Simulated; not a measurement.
# Cu4I6Hf2, PBE: a self-consistent calculation at fixed positions

Program: an electronic-structure code (development build), plane waves with its own PAW datasets. The cell is a known structure type with other elements put in, at an estimated volume. It was generated, and needn't be a real material.

## Input

Lengths are in Å, energies in eV and positions fractional. Keys for the starting density, mixing and convergence are left out.

```yaml
crystal:
  lattice:
    - [0.0, 4.25462251, 0.0]
    - [10.59352802, -2.12731126, 0.0]
    - [0.94391975, 0.0, -7.5140484]
  atoms:
    - { symbol: Cu, position: [0.95292, 0.90584, 0.15249], spin: 1.0 }
    - { symbol: Cu, position: [0.04708, 0.09416, 0.84751], spin: 1.0 }
    - { symbol: I, position: [0.41779, 0.83558, 0.36739] }
    - { symbol: I, position: [0.58221, 0.16442, 0.63261] }
    - { symbol: I, position: [0.24833, 0.49666, 0.78522] }
    - { symbol: I, position: [0.75167, 0.50334, 0.21478] }
    - { symbol: Cu, position: [0.28786, 0.57572, 0.42929], spin: 1.0 }
    - { symbol: Cu, position: [0.71214, 0.42428, 0.57071], spin: 1.0 }
    - { symbol: I, position: [0.91672, 0.83344, 0.82037] }
    - { symbol: I, position: [0.08328, 0.16656, 0.17963] }
    - { symbol: Hf, position: [0.35375, 0.7075, 0.05456] }
    - { symbol: Hf, position: [0.64625, 0.2925, 0.94544] }
kpoints:
  mp_grid: { grid: [4, 2, 3], shift: [0.0, 0.0, 0.5] }
magnetization:
  spin_polarized: true
scf:
  occupations: { method: fermi_dirac }
hamiltonian:
  pseudopotentials: { kind: paw }
  xc: pbe
basis:
  ecutwfc: 420
```

## Result

- Free energy: -103019.0013 eV per cell, -8584.9168 eV per atom (its zero depends on the PAW datasets)
- Energy extrapolated to zero smearing: -103018.8355 eV per cell
- Valence electrons: 230
- k-points at the start of the run: 14
- Spin: collinear

Electrons near each atom are the smooth valence density's integral over a sphere (radii in Å: Cu 1.40, I 1.40, Hf 1.40). The spheres may overlap, only waves up to 11 Å⁻¹ are summed, and the values aren't ionic charges. The spin moments are the program's own, from other spheres that don't overlap.

| Atom | Electrons | Spin moment, μB |
|---|---|---|
| Cu 1 | 18.37 | 0.03 |
| Cu 2 | 18.37 | 0.03 |
| I 3 | 15.12 | 0.02 |
| I 4 | 15.12 | 0.02 |
| I 5 | 15.07 | 0.00 |
| I 6 | 15.07 | 0.00 |
| Cu 7 | 18.38 | 0.01 |
| Cu 8 | 18.38 | 0.01 |
| I 9 | 15.10 | 0.00 |
| I 10 | 15.10 | 0.00 |
| Hf 11 | 23.86 | 0.29 |
| Hf 12 | 23.86 | 0.29 |

Long-wave Fourier components of the smooth valence density, as its integral over the cell times exp(-iG·r), in electrons:

| h k l | d, Å | Re | Im |
|---|---|---|---|
| 0 1 0 | 10.511 | -14.9 | 0.00 |
| 0 0 1 | 7.514 | 32.6 | 0.00 |
| 0 1 1 | 6.508 | 58.2 | 0.00 |
| 0 1 -1 | 5.781 | -10.7 | 0.00 |
| 0 2 0 | 5.255 | -4.71 | 0.00 |
| 0 2 1 | 4.583 | -34.5 | 0.00 |
| 1 0 0 | 4.170 | -1.21 | 0.00 |
| 1 -1 0 | 4.170 | -1.21 | 0.00 |
| 0 2 -1 | 4.075 | -36.9 | 0.00 |
| 0 0 2 | 3.757 | 0.97 | 0.00 |
| 0 1 2 | 3.686 | -28.3 | 0.00 |
| 1 0 1 | 3.685 | 11.8 | 0.00 |
| 1 -1 -1 | 3.685 | 11.8 | 0.00 |
| 1 1 0 | 3.637 | 75.0 | 0.00 |

This state isn't known to be the ground state.
